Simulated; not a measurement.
# LaAl3, a composed functional: a self-consistent calculation at fixed positions

Program: an electronic-structure code (development build), plane waves with its own PAW datasets. The cell is a known structure type with other elements put in, at an estimated volume. It was generated, and needn't be a real material.

## Input

Lengths are in Å, energies in eV and positions fractional. Keys for the starting density, mixing and convergence are left out.

```yaml
crystal:
  lattice:
    - [4.4185, 0.0, 0.0]
    - [0.0, 4.4185, 0.0]
    - [0.0, 0.0, 4.4185]
  atoms:
    - { symbol: La, position: [0.0, 0.0, 0.0] }
    - { symbol: Al, position: [0.0, 0.5, 0.5] }
    - { symbol: Al, position: [0.5, 0.0, 0.5] }
    - { symbol: Al, position: [0.5, 0.5, 0.0] }
kpoints:
  mp_grid: { grid: [3, 3, 3], shift: [0, 0, 0] }
magnetization:
  spin_polarized: false
scf:
  occupations: { method: fermi_dirac, width: 0.0174 }
hamiltonian:
  pseudopotentials: { kind: paw }
  xc:
    exchange: hjs_pbesol
    correlation: pbesol
    exx: { coeff: 0.206, omega: 0.265 }
basis:
  ecutwfc: 420
```

## Result

The hybrid ran on the mesh above. Its free energy and density were then corrected to a 4×4×4 mesh, by adding the change that a PBEsol run showed between the two meshes.

- Free energy: -7769.7512 eV per cell, -1942.4378 eV per atom (its zero depends on the PAW datasets)
- Valence electrons: 20
- k-points at the start of the run: 4
- Spin: not polarised

Electrons near each atom are the smooth valence density's integral over a sphere (radii in Å: La 1.40, Al 1.40). The spheres may overlap, only waves up to 11 Å⁻¹ are summed, and the values aren't ionic charges.

| Atom | Electrons |
|---|---|
| La 1 | 8.38 |
| Al 2 | 1.95 |
| Al 3 | 1.95 |
| Al 4 | 1.95 |

Long-wave Fourier components of the smooth valence density, as the integral over the cell of the density times exp(-iG·r), in electrons:

| h k l | d, Å | Re | Im |
|---|---|---|---|
| 0 0 1 | 4.418 | 5.27 | 0.00 |
| 0 1 0 | 4.418 | 5.27 | 0.00 |
| 1 0 0 | 4.418 | 5.27 | 0.00 |
| 0 1 1 | 3.124 | 3.64 | 0.00 |
| 0 1 -1 | 3.124 | 3.64 | 0.00 |
| 1 0 1 | 3.124 | 3.64 | 0.00 |
| 1 0 -1 | 3.124 | 3.64 | 0.00 |
| 1 1 0 | 3.124 | 3.64 | 0.00 |
| 1 -1 0 | 3.124 | 3.64 | 0.00 |
| 1 1 1 | 2.551 | 3.21 | 0.00 |
| 1 1 -1 | 2.551 | 3.21 | 0.00 |
| 1 -1 1 | 2.551 | 3.21 | 0.00 |
| 1 -1 -1 | 2.551 | 3.21 | 0.00 |
| 0 0 2 | 2.209 | 1.78 | 0.00 |

This state isn't known to be the ground state.
